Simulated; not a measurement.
# DyB2Rh3, PBE: a self-consistent calculation at fixed positions

Program: an electronic-structure code (development build), plane waves with its own PAW datasets. The cell is a slab in vacuum. It was generated, and needn't be a real material.

## Input

Lengths are in Å, energies in eV and positions fractional. Keys for the starting density, mixing and convergence are left out.

```yaml
crystal:
  lattice:
    - [5.587803, 0.0, 0.0]
    - [-0.01173, 2.999627, 0.0]
    - [0.0, 0.0, 15.403932]
  atoms:
    - { symbol: Dy, position: [0.081019, 0.006095, 0.050302] }
    - { symbol: B, position: [0.080085, 0.95646, 0.256671] }
    - { symbol: B, position: [0.587848, 0.973714, 0.153283] }
    - { symbol: Rh, position: [0.350335, 0.456805, 0.203051] }
    - { symbol: Rh, position: [0.570302, 0.533495, 0.050211] }
    - { symbol: Rh, position: [0.833176, 0.442942, 0.203892] }
kpoints:
  mp_grid: { grid: [3, 6, 1], shift: [0.0, 0.5, 0.0] }
magnetization:
  spin_polarized: false
scf:
  occupations: { method: fermi_dirac }
  lower_state_search: "off"
hamiltonian:
  pseudopotentials: { kind: paw }
  xc: pbe
basis:
  ecutwfc: 420
```

## Result

- Free energy: -30121.6869 eV per cell, -5020.2812 eV per atom (its zero depends on the PAW datasets)
- Energy extrapolated to zero smearing: -30121.2600 eV per cell
- Valence electrons: 77
- k-points at the start of the run: 9
- Spin: not polarised

Electrons near each atom are the smooth valence density's integral over a sphere (radii in Å: Dy 1.40, B 1.15, Rh 1.40). The spheres may overlap, only waves up to 11 Å⁻¹ are summed, and the values aren't ionic charges.

| Atom | Electrons |
|---|---|
| Dy 1 | 17.94 |
| B 2 | 2.53 |
| B 3 | 3.13 |
| Rh 4 | 16.45 |
| Rh 5 | 16.31 |
| Rh 6 | 16.48 |

Long-wave Fourier components of the smooth valence density, as its integral over the cell times exp(-iG·r), in electrons:

| h k l | d, Å | Re | Im |
|---|---|---|---|
| 0 0 1 | 15.404 | 45.5 | -48.5 |
| 0 0 2 | 7.702 | -2.31 | -39.8 |
| 1 0 0 | 5.588 | 0.11 | -0.96 |
| 1 0 1 | 5.253 | -0.16 | -0.56 |
| 1 0 -1 | 5.253 | -0.38 | -1.28 |
| 0 0 3 | 5.135 | -5.95 | -5.37 |
| 1 0 2 | 4.523 | 1.17 | -0.01 |
| 1 0 -2 | 4.523 | 0.61 | -3.20 |
| 0 0 4 | 3.851 | 18.4 | -2.10 |
| 1 0 3 | 3.781 | 2.31 | -2.35 |
| 1 0 -3 | 3.781 | 4.27 | -2.49 |
| 1 0 4 | 3.171 | -0.35 | -4.55 |
| 1 0 -4 | 3.171 | 4.94 | 1.96 |
| 0 0 5 | 3.081 | 21.3 | -26.3 |

This state isn't known to be the ground state.
